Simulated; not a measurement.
# TlHgBr3, PBE: a self-consistent calculation at fixed positions

Program: an electronic-structure code (development build), plane waves with its own PAW datasets. The cell is a known structure type with other elements put in, then strained and with its atoms displaced. It was generated, and needn't be a real material.

## Input

Lengths are in Å, energies in eV and positions fractional. Keys for the starting density, mixing and convergence are left out.

```yaml
crystal:
  lattice:
    - [5.458983, -0.012712, 0.059415]
    - [-0.012712, 5.548305, -0.034436]
    - [0.059415, -0.034436, 5.244571]
  atoms:
    - { symbol: Tl, position: [0.02213, 0.007362, 0.996288] }
    - { symbol: Hg, position: [0.502537, 0.498321, 0.49477] }
    - { symbol: Br, position: [0.005615, 0.492885, 0.474473] }
    - { symbol: Br, position: [0.497222, 0.997583, 0.486214] }
    - { symbol: Br, position: [0.511357, 0.493501, 0.989977] }
kpoints:
  mp_grid: { grid: [4, 3, 4], shift: [0.0, 0.5, 0.0] }
magnetization:
  spin_polarized: false
scf:
  occupations: { method: fermi_dirac }
  lower_state_search: "off"
hamiltonian:
  pseudopotentials: { kind: paw }
  xc: pbe
basis:
  ecutwfc: 420
```

## Result

- Free energy: -33609.7029 eV per cell, -6721.9406 eV per atom (its zero depends on the PAW datasets)
- Energy extrapolated to zero smearing: -33609.6937 eV per cell
- Valence electrons: 54
- k-points at the start of the run: 26
- Spin: not polarised

Electrons near each atom are the smooth valence density's integral over a sphere (radii in Å: Tl 1.40, Hg 1.40, Br 1.40). The spheres may overlap, only waves up to 11 Å⁻¹ are summed, and the values aren't ionic charges.

| Atom | Electrons |
|---|---|
| Tl 1 | 11.06 |
| Hg 2 | 18.56 |
| Br 3 | 6.07 |
| Br 4 | 6.06 |
| Br 5 | 6.12 |

Long-wave Fourier components of the smooth valence density, as its integral over the cell times exp(-iG·r), in electrons:

| h k l | d, Å | Re | Im |
|---|---|---|---|
| 0 1 0 | 5.548 | -12.1 | -1.04 |
| 1 0 0 | 5.458 | -12.1 | -1.06 |
| 0 0 1 | 5.243 | -11.8 | -1.28 |
| 1 -1 0 | 3.899 | 19.1 | -1.33 |
| 1 1 0 | 3.882 | 19.0 | -1.96 |
| 0 1 -1 | 3.835 | 19.0 | -1.00 |
| 1 0 1 | 3.824 | 19.0 | -0.79 |
| 0 1 1 | 3.787 | 18.9 | 0.42 |
| 1 0 -1 | 3.740 | 18.8 | -1.01 |
| 1 -1 1 | 3.167 | 3.67 | -0.21 |
| 1 1 1 | 3.130 | 3.40 | -0.52 |
| 1 1 -1 | 3.110 | 3.27 | -1.90 |
| 1 -1 -1 | 3.092 | 3.22 | -1.57 |
| 0 2 0 | 2.774 | 25.2 | 0.15 |

This state isn't known to be the ground state.
